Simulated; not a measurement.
# In2CoTe4, a composed functional: a self-consistent calculation at fixed positions

Program: an electronic-structure code (development build), plane waves with its own PAW datasets. The cell is a known structure type with other elements put in, then strained and with its atoms displaced. It was generated, and needn't be a real material.

## Input

Lengths are in Å, energies in eV and positions fractional. Keys for the starting density, mixing and convergence are left out.

```yaml
crystal:
  lattice:
    - [-0.164392, 6.142249, -0.040655]
    - [6.157729, -0.164392, -0.081008]
    - [3.07765, 3.02957, -6.373865]
  atoms:
    - { symbol: In, position: [0.517418, 0.509271, 0.971557] }
    - { symbol: In, position: [0.762848, 0.271618, 0.494741] }
    - { symbol: Co, position: [0.974966, 0.984818, 0.990202] }
    - { symbol: Te, position: [0.378092, 0.381382, 0.744287] }
    - { symbol: Te, position: [0.623857, 0.129479, 0.259947] }
    - { symbol: Te, position: [0.880662, 0.916284, 0.750423] }
    - { symbol: Te, position: [0.114476, 0.600212, 0.265123] }
kpoints:
  mp_grid: { grid: [4, 4, 3], shift: [0.5, 0.5, 0.5] }
magnetization:
  spin_polarized: false
scf:
  occupations: { method: fermi_dirac }
  lower_state_search: "off"
hamiltonian:
  pseudopotentials: { kind: paw }
  xc: { exchange: r2scan, correlation: pbesol }
basis:
  ecutwfc: 500
```

## Result

- Free energy: -44393.4709 eV per cell, -6341.9244 eV per atom (its zero depends on the PAW datasets)
- Energy extrapolated to zero smearing: -44393.3541 eV per cell
- Valence electrons: 107
- k-points at the start of the run: 24
- Spin: not polarised

Electrons near each atom are the smooth valence density's integral over a sphere (radii in Å: In 1.40, Co 1.39, Te 1.40). The spheres may overlap, only waves up to 11 Å⁻¹ are summed, and the values aren't ionic charges.

| Atom | Electrons |
|---|---|
| In 1 | 11.51 |
| In 2 | 11.79 |
| Co 3 | 16.32 |
| Te 4 | 14.20 |
| Te 5 | 14.15 |
| Te 6 | 14.32 |
| Te 7 | 14.30 |

Long-wave Fourier components of the smooth valence density, as its integral over the cell times exp(-iG·r), in electrons:

| h k l | d, Å | Re | Im |
|---|---|---|---|
| 0 0 1 | 6.311 | 12.8 | 2.57 |
| 0 1 1 | 5.587 | 7.02 | 15.2 |
| 1 0 1 | 5.549 | 4.59 | -7.75 |
| 1 0 0 | 5.487 | 6.12 | 14.5 |
| 0 1 0 | 5.471 | 3.30 | -12.6 |
| 1 -1 0 | 4.465 | 14.1 | 3.54 |
| 1 1 1 | 4.231 | 14.1 | 10.6 |
| 1 -1 -1 | 3.660 | 34.4 | -45.4 |
| 1 -1 1 | 3.630 | 30.1 | 46.7 |
| 1 1 2 | 3.561 | 25.3 | -37.1 |
| 0 1 2 | 3.516 | 3.50 | -4.66 |
| 1 0 2 | 3.493 | 4.18 | 10.8 |
| 1 1 0 | 3.470 | 31.2 | 41.6 |
| 1 0 -1 | 3.447 | 3.83 | -3.77 |

This state isn't known to be the ground state.
